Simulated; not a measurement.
# Ni6P2, a composed functional: a self-consistent calculation at fixed positions

Program: an electronic-structure code (development build), plane waves with its own PAW datasets. The cell is a known structure type with other elements put in, then strained and with its atoms displaced. It was generated, and needn't be a real material.

## Input

Lengths are in Å, energies in eV and positions fractional. Keys for the starting density, mixing and convergence are left out.

```yaml
crystal:
  lattice:
    - [3.917388, 0.002288, -0.00395]
    - [-1.956713, 3.381961, -0.00639]
    - [-0.006936, -0.016962, 6.920656]
  atoms:
    - { symbol: Ni, position: [0.989406, 0.00403, 0.205656] }
    - { symbol: Ni, position: [0.995872, 0.023377, 0.792966] }
    - { symbol: P, position: [0.321578, 0.667183, 0.298782] }
    - { symbol: P, position: [0.68838, 0.334044, 0.695507] }
    - { symbol: Ni, position: [0.350446, 0.677575, 0.571346] }
    - { symbol: Ni, position: [0.670272, 0.345658, 0.432945] }
    - { symbol: Ni, position: [0.308724, 0.656197, 0.942457] }
    - { symbol: Ni, position: [0.666482, 0.356985, 0.039827] }
kpoints:
  mp_grid: { grid: [5, 5, 3], shift: [0.0, 0.5, 0.0] }
magnetization:
  spin_polarized: false
scf:
  occupations: { method: fermi_dirac }
  lower_state_search: "off"
hamiltonian:
  pseudopotentials: { kind: paw }
  xc: { exchange: r2scan, correlation: pbe }
basis:
  ecutwfc: 500
```

## Result

- Free energy: -36586.8153 eV per cell, -4573.3519 eV per atom (its zero depends on the PAW datasets)
- Energy extrapolated to zero smearing: -36586.7164 eV per cell
- Valence electrons: 118
- k-points at the start of the run: 38
- Spin: not polarised

Electrons near each atom are the smooth valence density's integral over a sphere (radii in Å: Ni 1.38, P 1.39). The spheres may overlap, only waves up to 11 Å⁻¹ are summed, and the values aren't ionic charges.

| Atom | Electrons |
|---|---|
| Ni 1 | 17.81 |
| Ni 2 | 17.88 |
| P 3 | 5.52 |
| P 4 | 5.90 |
| Ni 5 | 18.41 |
| Ni 6 | 18.43 |
| Ni 7 | 17.85 |
| Ni 8 | 17.83 |

Long-wave Fourier components of the smooth valence density, as its integral over the cell times exp(-iG·r), in electrons:

| h k l | d, Å | Re | Im |
|---|---|---|---|
| 0 0 1 | 6.921 | 8.12 | 2.21 |
| 0 0 2 | 3.460 | 14.1 | 1.80 |
| 1 0 0 | 3.392 | -0.81 | 1.43 |
| 1 -1 0 | 3.389 | -0.80 | 2.17 |
| 0 1 0 | 3.383 | -4.98 | -0.71 |
| 1 0 -1 | 3.051 | -4.58 | -0.49 |
| 0 1 -1 | 3.045 | 17.1 | -0.95 |
| 1 -1 1 | 3.044 | -8.41 | -2.60 |
| 1 -1 -1 | 3.042 | 22.9 | 1.34 |
| 1 0 1 | 3.041 | 24.5 | -1.90 |
| 0 1 1 | 3.034 | -6.94 | -1.23 |
| 1 0 -2 | 2.427 | -35.4 | -0.32 |
| 0 1 -2 | 2.425 | -43.8 | 3.13 |
| 1 -1 2 | 2.422 | -32.9 | -8.14 |

This state isn't known to be the ground state.
